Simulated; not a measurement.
# Te2NiV2F10, r2SCAN: a self-consistent calculation at fixed positions

Program: an electronic-structure code (development build), plane waves with its own PAW datasets. The cell is a known structure type with other elements put in, then strained and with its atoms displaced. It was generated, and needn't be a real material.

## Input

Lengths are in Å, energies in eV and positions fractional. Keys for the starting density, mixing and convergence are left out.

```yaml
crystal:
  lattice:
    - [4.879449, 0.017765, 0.033167]
    - [2.025402, 6.359977, -0.006563]
    - [2.382038, -0.120299, 6.405013]
  atoms:
    - { symbol: Te, position: [0.292943, 0.897046, 0.222318] }
    - { symbol: Te, position: [0.725338, 0.113216, 0.7754] }
    - { symbol: Ni, position: [0.000317, 0.496931, 0.001684], spin: 2.0 }
    - { symbol: V, position: [0.345485, 0.398255, 0.3713], spin: -2.0 }
    - { symbol: V, position: [0.657451, 0.604833, 0.628043], spin: -2.0 }
    - { symbol: F, position: [0.392473, 0.670754, 0.441974] }
    - { symbol: F, position: [0.623189, 0.310142, 0.563579] }
    - { symbol: F, position: [0.720506, 0.822016, 0.022004] }
    - { symbol: F, position: [0.27455, 0.165235, 0.976759] }
    - { symbol: F, position: [0.306663, 0.110462, 0.395976] }
    - { symbol: F, position: [0.70918, 0.885068, 0.589287] }
    - { symbol: F, position: [0.635504, 0.34814, 0.153004] }
    - { symbol: F, position: [0.352252, 0.641592, 0.868983] }
    - { symbol: F, position: [0.038657, 0.528944, 0.28272] }
    - { symbol: F, position: [0.975689, 0.481277, 0.703531] }
kpoints:
  mp_grid: { grid: [4, 3, 3], shift: [0.5, 0.5, 0.0] }
magnetization:
  spin_polarized: true
scf:
  occupations: { method: fermi_dirac }
hamiltonian:
  pseudopotentials: { kind: paw }
  xc: r2scan
basis:
  ecutwfc: 500
```

## Result

- Free energy: -33762.3236 eV per cell, -2250.8216 eV per atom (its zero depends on the PAW datasets)
- Energy extrapolated to zero smearing: -33762.2281 eV per cell
- Valence electrons: 146
- k-points at the start of the run: 18
- Spin: collinear
- Total spin moment of the cell: about -3.9 μB

Electrons near each atom are the smooth valence density's integral over a sphere (radii in Å: Te 1.40, Ni 1.38, V 1.40, F 0.96). The spheres may overlap, only waves up to 11 Å⁻¹ are summed, and the values aren't ionic charges. The spin moments are the program's own, from other spheres that don't overlap.

| Atom | Electrons | Spin moment, μB |
|---|---|---|
| Te 1 | 14.22 | -0.24 |
| Te 2 | 14.18 | 0.21 |
| Ni 3 | 17.20 | 1.33 |
| V 4 | 13.95 | -1.55 |
| V 5 | 13.41 | -1.72 |
| F 6 | 6.82 | -0.08 |
| F 7 | 6.82 | 0.02 |
| F 8 | 6.77 | -0.07 |
| F 9 | 6.74 | 0.11 |
| F 10 | 6.80 | -0.09 |
| F 11 | 6.77 | 0.09 |
| F 12 | 6.90 | -0.02 |
| F 13 | 6.81 | -0.01 |
| F 14 | 6.84 | -0.02 |
| F 15 | 6.85 | 0.00 |

Long-wave Fourier components of the smooth valence density, as its integral over the cell times exp(-iG·r), in electrons:

| h k l | d, Å | Re | Im |
|---|---|---|---|
| 0 0 1 | 6.388 | 0.45 | -1.04 |
| 0 1 0 | 6.351 | -23.8 | -0.58 |
| 0 1 -1 | 4.558 | -1.04 | 0.14 |
| 0 1 1 | 4.452 | 1.16 | -0.16 |
| 1 0 1 | 4.372 | -13.9 | 0.56 |
| 1 0 0 | 4.358 | -11.5 | 0.09 |
| 1 1 0 | 4.223 | -15.9 | 0.43 |
| 1 1 1 | 4.193 | -21.9 | 0.41 |
| 1 -1 1 | 3.205 | -35.7 | 0.42 |
| 0 0 2 | 3.194 | 5.04 | -0.86 |
| 1 -1 0 | 3.181 | -16.2 | 0.72 |
| 0 2 0 | 3.175 | 18.7 | -1.97 |
| 1 0 2 | 3.147 | 36.4 | -1.35 |
| 1 0 -1 | 3.131 | 52.6 | -3.60 |

This state isn't known to be the ground state.
